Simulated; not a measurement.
# CrO2, PBEsol: a self-consistent calculation at fixed positions

Program: an electronic-structure code (development build), plane waves with its own PAW datasets. The system is an isolated atom, molecule or cluster in a periodic box.

## Input

Lengths are in Å, energies in eV and positions fractional. Keys for the starting density, mixing and convergence are left out.

```yaml
crystal:
  lattice:
    - [11.817971, 0.0, 0.0]
    - [0.0, 12.15089, 0.0]
    - [0.0, 0.0, 13.026785]
  atoms:
    - { symbol: Cr, position: [0.500239689, 0.499284107, 0.500729924], spin: 3 }
    - { symbol: O, position: [0.564135987, 0.423921884, 0.604581774] }
    - { symbol: O, position: [0.435864013, 0.576078116, 0.395418226] }
kpoints:
  mp_grid: { grid: [1, 1, 1], shift: [0.0, 0.0, 0.0] }
magnetization:
  spin_polarized: true
scf:
  occupations: { method: gaussian, width: 0.0373 }
hamiltonian:
  pseudopotentials: { kind: paw }
  xc: pbesol
basis:
  ecutwfc: 420
```

## Result

- Free energy: -4464.8651 eV per cell, -1488.2884 eV per atom (its zero depends on the PAW datasets)
- Energy extrapolated to zero smearing: -4464.8651 eV per cell
- Valence electrons: 26
- k-points at the start of the run: 1
- Spin: collinear
- Total spin moment of the cell: about 2.0 μB

Electrons near each atom are the smooth valence density's integral over a sphere (radii in Å: Cr 1.40, O 0.95). The spheres may overlap, only waves up to 11 Å⁻¹ are summed, and the values aren't ionic charges. The spin moments are the program's own, from other spheres that don't overlap.

| Atom | Electrons | Spin moment, μB |
|---|---|---|
| Cr 1 | 13.55 | 1.97 |
| O 2 | 5.45 | -0.28 |
| O 3 | 5.43 | -0.31 |

Long-wave Fourier components of the smooth valence density, as its integral over the cell times exp(-iG·r), in electrons:

| h k l | d, Å | Re | Im |
|---|---|---|---|
| 0 0 1 | 13.027 | -22.8 | 0.05 |
| 0 1 0 | 12.151 | -23.9 | -0.05 |
| 1 0 0 | 11.818 | -24.3 | 0.02 |
| 0 1 1 | 8.886 | 24.7 | 0.00 |
| 0 1 -1 | 8.886 | 17.6 | 0.11 |
| 1 0 1 | 8.753 | 18.4 | -0.07 |
| 1 0 -1 | 8.753 | 24.4 | 0.04 |
| 1 1 0 | 8.472 | 24.7 | 0.04 |
| 1 -1 0 | 8.472 | 20.2 | -0.07 |
| 1 1 1 | 7.102 | -22.2 | 0.02 |
| 1 1 -1 | 7.102 | -21.1 | -0.09 |
| 1 -1 1 | 7.102 | -12.5 | 0.12 |
| 1 -1 -1 | 7.102 | -23.9 | 0.02 |
| 0 0 2 | 6.513 | 15.0 | -0.10 |

This state isn't known to be the ground state.
